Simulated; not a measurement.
# Se8Ho4Cu2K2, PBE: a self-consistent calculation at fixed positions

Program: an electronic-structure code (development build), plane waves with its own PAW datasets. The cell is strained, with displaced atoms. It was generated, and needn't be a real material.

## Input

Lengths are in Å, energies in eV and positions fractional. Keys for the starting density, mixing and convergence are left out.

```yaml
crystal:
  lattice:
    - [3.997761, 0.011566, -0.065493]
    - [1.979328, -6.693469, -0.049221]
    - [0.227928, -0.033913, -13.899604]
  atoms:
    - { symbol: Se, position: [0.433991, 0.131206, 0.735939] }
    - { symbol: Se, position: [0.543038, 0.873717, 0.264208] }
    - { symbol: Se, position: [0.988062, 0.021166, 0.997423] }
    - { symbol: Se, position: [0.038124, 0.98461, 0.506201] }
    - { symbol: Se, position: [0.754774, 0.527644, 0.890728] }
    - { symbol: Se, position: [0.316547, 0.447615, 0.384951] }
    - { symbol: Se, position: [0.271861, 0.451649, 0.110196] }
    - { symbol: Se, position: [0.684165, 0.535433, 0.619558] }
    - { symbol: Ho, position: [0.628342, 0.726109, 0.063666] }
    - { symbol: Ho, position: [0.38688, 0.25082, 0.573451] }
    - { symbol: Ho, position: [0.392086, 0.252877, 0.926478] }
    - { symbol: Ho, position: [0.632722, 0.749485, 0.442246] }
    - { symbol: Cu, position: [0.833912, 0.31055, 0.744054] }
    - { symbol: Cu, position: [0.183495, 0.668049, 0.24358] }
    - { symbol: K, position: [0.063918, 0.782248, 0.743558] }
    - { symbol: K, position: [0.897713, 0.234288, 0.253257] }
kpoints:
  mp_grid: { grid: [5, 3, 2], shift: [0.0, 0.0, 0.0] }
magnetization:
  spin_polarized: false
scf:
  occupations: { method: fermi_dirac }
  lower_state_search: "off"
hamiltonian:
  pseudopotentials: { kind: paw }
  xc: pbe
basis:
  ecutwfc: 420
```

## Result

- Free energy: -105366.5609 eV per cell, -6585.4101 eV per atom (its zero depends on the PAW datasets)
- Energy extrapolated to zero smearing: -105365.2244 eV per cell
- Valence electrons: 268
- k-points at the start of the run: 16
- Spin: not polarised

Electrons near each atom are the smooth valence density's integral over a sphere (radii in Å: Se 1.40, Ho 1.40, Cu 1.40, K 1.40). The spheres may overlap, only waves up to 11 Å⁻¹ are summed, and the values aren't ionic charges.

| Atom | Electrons |
|---|---|
| Se 1 | 15.42 |
| Se 2 | 15.21 |
| Se 3 | 15.14 |
| Se 4 | 15.18 |
| Se 5 | 15.19 |
| Se 6 | 15.10 |
| Se 7 | 15.19 |
| Se 8 | 15.22 |
| Ho 9 | 18.95 |
| Ho 10 | 19.17 |
| Ho 11 | 19.05 |
| Ho 12 | 19.06 |
| Cu 13 | 18.86 |
| Cu 14 | 18.68 |
| K 15 | 7.92 |
| K 16 | 7.92 |

Long-wave Fourier components of the smooth valence density, as its integral over the cell times exp(-iG·r), in electrons:

| h k l | d, Å | Re | Im |
|---|---|---|---|
| 0 0 1 | 13.894 | -2.56 | 4.10 |
| 0 0 2 | 6.947 | 7.79 | -4.84 |
| 0 1 0 | 6.699 | -23.7 | -5.62 |
| 0 1 1 | 6.046 | 52.2 | 0.60 |
| 0 1 -1 | 6.022 | -63.6 | -6.35 |
| 0 1 2 | 4.834 | 10.8 | 6.44 |
| 0 1 -2 | 4.810 | 12.0 | 2.00 |
| 0 0 3 | 4.631 | 9.78 | 4.23 |
| 1 0 0 | 3.836 | -30.6 | -0.29 |
| 1 1 0 | 3.823 | -12.3 | -1.44 |
| 0 1 3 | 3.819 | 15.6 | -5.73 |
| 0 1 -3 | 3.801 | -12.7 | -8.83 |
| 1 0 1 | 3.726 | -19.4 | 5.24 |
| 1 1 1 | 3.717 | 15.9 | -0.09 |

This state isn't known to be the ground state.
